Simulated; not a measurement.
# SnVNi2, a composed functional: a self-consistent calculation at fixed positions

Program: an electronic-structure code (development build), plane waves with its own PAW datasets. The cell is a known structure type with other elements put in, at an estimated volume. It was generated, and needn't be a real material.

## Input

Lengths are in Å, energies in eV and positions fractional. Keys for the starting density, mixing and convergence are left out.

```yaml
crystal:
  lattice:
    - [0.0, 2.952609, 2.952609]
    - [2.952609, 0.0, 2.952609]
    - [2.952609, 2.952609, 0.0]
  atoms:
    - { symbol: Sn, position: [0.0, 0.0, 0.0] }
    - { symbol: V, position: [0.5, 0.5, 0.5] }
    - { symbol: Ni, position: [0.25, 0.25, 0.25] }
    - { symbol: Ni, position: [0.75, 0.75, 0.75] }
kpoints:
  mp_grid: { grid: [3, 3, 3], shift: [0, 0, 0] }
magnetization:
  spin_polarized: false
scf:
  occupations: { method: fermi_dirac }
hamiltonian:
  pseudopotentials: { kind: paw }
  xc:
    exchange: hjs_pbesol
    correlation: pbesol
    exx: { coeff: 0.266, omega: 0.201 }
basis:
  ecutwfc: 420
```

## Result

The hybrid ran on the mesh above. Its free energy and density were then corrected to a 5×5×5 mesh, by adding the change that a PBEsol run showed between the two meshes.

- Free energy: -20495.5450 eV per cell, -5123.8862 eV per atom (its zero depends on the PAW datasets)
- Valence electrons: 63
- k-points at the start of the run: 4
- Spin: not polarised

Electrons near each atom are the smooth valence density's integral over a sphere (radii in Å: Sn 1.40, V 1.40, Ni 1.38). The spheres may overlap, only waves up to 11 Å⁻¹ are summed, and the values aren't ionic charges.

| Atom | Electrons |
|---|---|
| Sn 1 | 12.85 |
| V 2 | 12.40 |
| Ni 3 | 18.14 |
| Ni 4 | 18.14 |

Long-wave Fourier components of the smooth valence density, as its integral over the cell times exp(-iG·r), in electrons:

| h k l | d, Å | Re | Im |
|---|---|---|---|
| 0 1 1 | 2.953 | -11.0 | 0.00 |
| 1 0 1 | 2.953 | -11.0 | 0.00 |
| 1 1 0 | 2.953 | -11.0 | 0.00 |
| 0 1 -1 | 2.088 | 33.2 | 0.00 |
| 1 0 -1 | 2.088 | 33.2 | 0.00 |
| 1 1 2 | 2.088 | 33.2 | 0.00 |
| 1 2 1 | 2.088 | 33.2 | 0.00 |
| 1 -1 0 | 2.088 | 33.2 | 0.00 |
| 2 1 1 | 2.088 | 33.2 | 0.00 |
| 0 1 2 | 1.780 | -0.42 | 0.00 |
| 0 2 1 | 1.780 | -0.42 | 0.00 |
| 1 0 2 | 1.780 | -0.42 | 0.00 |
| 1 1 -1 | 1.780 | -0.42 | 0.00 |
| 1 2 0 | 1.780 | -0.42 | 0.00 |

This state isn't known to be the ground state.
